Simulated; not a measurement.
# Ga4S4, PBE: a self-consistent calculation at fixed positions

Program: an electronic-structure code (development build), plane waves with its own PAW datasets. The cell matches entry 9008966 of the Crystallography Open Database, at 1.012 times its volume per atom.

## Input

Lengths are in Å, energies in eV and positions fractional. Keys for the starting density, mixing and convergence are left out.

```yaml
crystal:
  lattice:
    - [1.79976, 3.117275, 0.0]
    - [-1.79976, 3.117275, 0.0]
    - [0.0, 0.0, 15.562779]
  atoms:
    - { symbol: Ga, position: [0.33333, 0.33334, 0.17] }
    - { symbol: Ga, position: [0.66666, 0.66667, 0.67] }
    - { symbol: Ga, position: [0.33333, 0.33334, 0.33] }
    - { symbol: Ga, position: [0.66667, 0.66667, 0.83] }
    - { symbol: S, position: [0.33333, 0.33334, 0.6] }
    - { symbol: S, position: [0.66666, 0.66667, 0.1] }
    - { symbol: S, position: [0.33333, 0.33334, 0.9] }
    - { symbol: S, position: [0.66667, 0.66667, 0.4] }
kpoints:
  mp_grid: { grid: [6, 6, 2], shift: [0.0, 0.0, 0.0] }
magnetization:
  spin_polarized: false
scf:
  occupations: { method: fermi_dirac }
  lower_state_search: "off"
hamiltonian:
  pseudopotentials: { kind: paw }
  xc: pbe
basis:
  ecutwfc: 420
```

## Result

- Free energy: -18745.4785 eV per cell, -2343.1848 eV per atom (its zero depends on the PAW datasets)
- Energy extrapolated to zero smearing: -18745.4784 eV per cell
- Valence electrons: 76
- k-points at the start of the run: 14
- Spin: not polarised

Electrons near each atom are the smooth valence density's integral over a sphere (radii in Å: Ga 1.40, S 1.32). The spheres may overlap, only waves up to 11 Å⁻¹ are summed, and the values aren't ionic charges.

| Atom | Electrons |
|---|---|
| Ga 1 | 12.19 |
| Ga 2 | 12.19 |
| Ga 3 | 12.19 |
| Ga 4 | 12.19 |
| S 5 | 5.37 |
| S 6 | 5.37 |
| S 7 | 5.37 |
| S 8 | 5.37 |

Long-wave Fourier components of the smooth valence density, as its integral over the cell times exp(-iG·r), in electrons:

| h k l | d, Å | Re | Im |
|---|---|---|---|
| 0 0 2 | 7.781 | -19.3 | 0.00 |
| 0 0 4 | 3.891 | -28.9 | 0.00 |
| 0 1 0 | 3.117 | -24.3 | 0.00 |
| 1 0 0 | 3.117 | -24.3 | 0.00 |
| 1 1 0 | 3.117 | -24.3 | 0.00 |
| 0 1 1 | 3.057 | -22.2 | 0.00 |
| 0 1 -1 | 3.057 | 22.2 | 0.00 |
| 1 0 1 | 3.057 | -22.2 | 0.00 |
| 1 0 -1 | 3.057 | 22.2 | 0.00 |
| 1 1 1 | 3.057 | 22.2 | 0.00 |
| 1 1 -1 | 3.057 | -22.2 | 0.00 |
| 0 1 2 | 2.894 | 8.17 | 0.00 |
| 0 1 -2 | 2.894 | 8.17 | 0.00 |
| 1 0 2 | 2.894 | 8.17 | 0.00 |

This state isn't known to be the ground state.
